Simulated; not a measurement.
# Au2Gd2Bi2Se6, a composed functional: a self-consistent calculation at fixed positions

Program: an electronic-structure code (development build), plane waves with its own PAW datasets. The cell is a known structure type with other elements put in, then strained and with its atoms displaced. It was generated, and needn't be a real material.

## Input

Lengths are in Å, energies in eV and positions fractional. Keys for the starting density, mixing and convergence are left out.

```yaml
crystal:
  lattice:
    - [4.166255, 0.003788, 0.039664]
    - [2.076095, -7.601071, 0.133133]
    - [-0.103086, 0.158623, -10.731747]
  atoms:
    - { symbol: Au, position: [0.748725, 0.511971, 0.768419] }
    - { symbol: Au, position: [0.327184, 0.47179, 0.249489] }
    - { symbol: Gd, position: [0.031872, 0.984571, 0.987465] }
    - { symbol: Gd, position: [0.983477, 0.006402, 0.502178] }
    - { symbol: Bi, position: [0.462301, 0.064473, 0.746617] }
    - { symbol: Bi, position: [0.530514, 0.9085, 0.270696] }
    - { symbol: Se, position: [0.374462, 0.254372, 0.974331] }
    - { symbol: Se, position: [0.565917, 0.751557, 0.468995] }
    - { symbol: Se, position: [0.624096, 0.767563, 0.041538] }
    - { symbol: Se, position: [0.41492, 0.254988, 0.531199] }
    - { symbol: Se, position: [0.073093, 0.878244, 0.759688] }
    - { symbol: Se, position: [0.943431, 0.108941, 0.255877] }
kpoints:
  mp_grid: { grid: [5, 3, 2], shift: [0.5, 0.0, 0.0] }
magnetization:
  spin_polarized: false
scf:
  occupations: { method: fermi_dirac, width: 0.0421 }
  lower_state_search: "off"
hamiltonian:
  pseudopotentials: { kind: paw }
  xc: { exchange: rpw86, correlation: pbe }
basis:
  ecutwfc: 420
```

## Result

- Free energy: -103216.3657 eV per cell, -8601.3638 eV per atom (its zero depends on the PAW datasets)
- Energy extrapolated to zero smearing: -103216.3048 eV per cell
- Valence electrons: 200
- k-points at the start of the run: 16
- Spin: not polarised

Electrons near each atom are the smooth valence density's integral over a sphere (radii in Å: Au 1.40, Gd 1.40, Bi 1.40, Se 1.40). The spheres may overlap, only waves up to 11 Å⁻¹ are summed, and the values aren't ionic charges.

| Atom | Electrons |
|---|---|
| Au 1 | 17.54 |
| Au 2 | 17.56 |
| Gd 3 | 16.04 |
| Gd 4 | 16.01 |
| Bi 5 | 13.00 |
| Bi 6 | 13.05 |
| Se 7 | 14.90 |
| Se 8 | 15.10 |
| Se 9 | 15.08 |
| Se 10 | 14.99 |
| Se 11 | 15.35 |
| Se 12 | 15.18 |

Long-wave Fourier components of the smooth valence density, as its integral over the cell times exp(-iG·r), in electrons:

| h k l | d, Å | Re | Im |
|---|---|---|---|
| 0 0 1 | 10.727 | 0.24 | 0.06 |
| 0 1 0 | 7.600 | 43.8 | 1.89 |
| 0 1 -1 | 6.290 | -1.91 | 1.01 |
| 0 1 1 | 6.116 | -2.19 | 3.06 |
| 0 0 2 | 5.363 | -2.27 | 8.20 |
| 0 1 -2 | 4.445 | 21.0 | -2.59 |
| 0 1 2 | 4.322 | 16.8 | 0.61 |
| 1 0 0 | 4.020 | -18.4 | -2.67 |
| 1 1 0 | 4.015 | 3.81 | -2.78 |
| 0 2 0 | 3.800 | 16.2 | 10.7 |
| 1 1 -1 | 3.793 | -11.8 | 2.49 |
| 1 0 -1 | 3.777 | 12.0 | -9.76 |
| 1 0 1 | 3.751 | -0.27 | 6.09 |
| 1 1 1 | 3.728 | 0.98 | -4.66 |

This state isn't known to be the ground state.
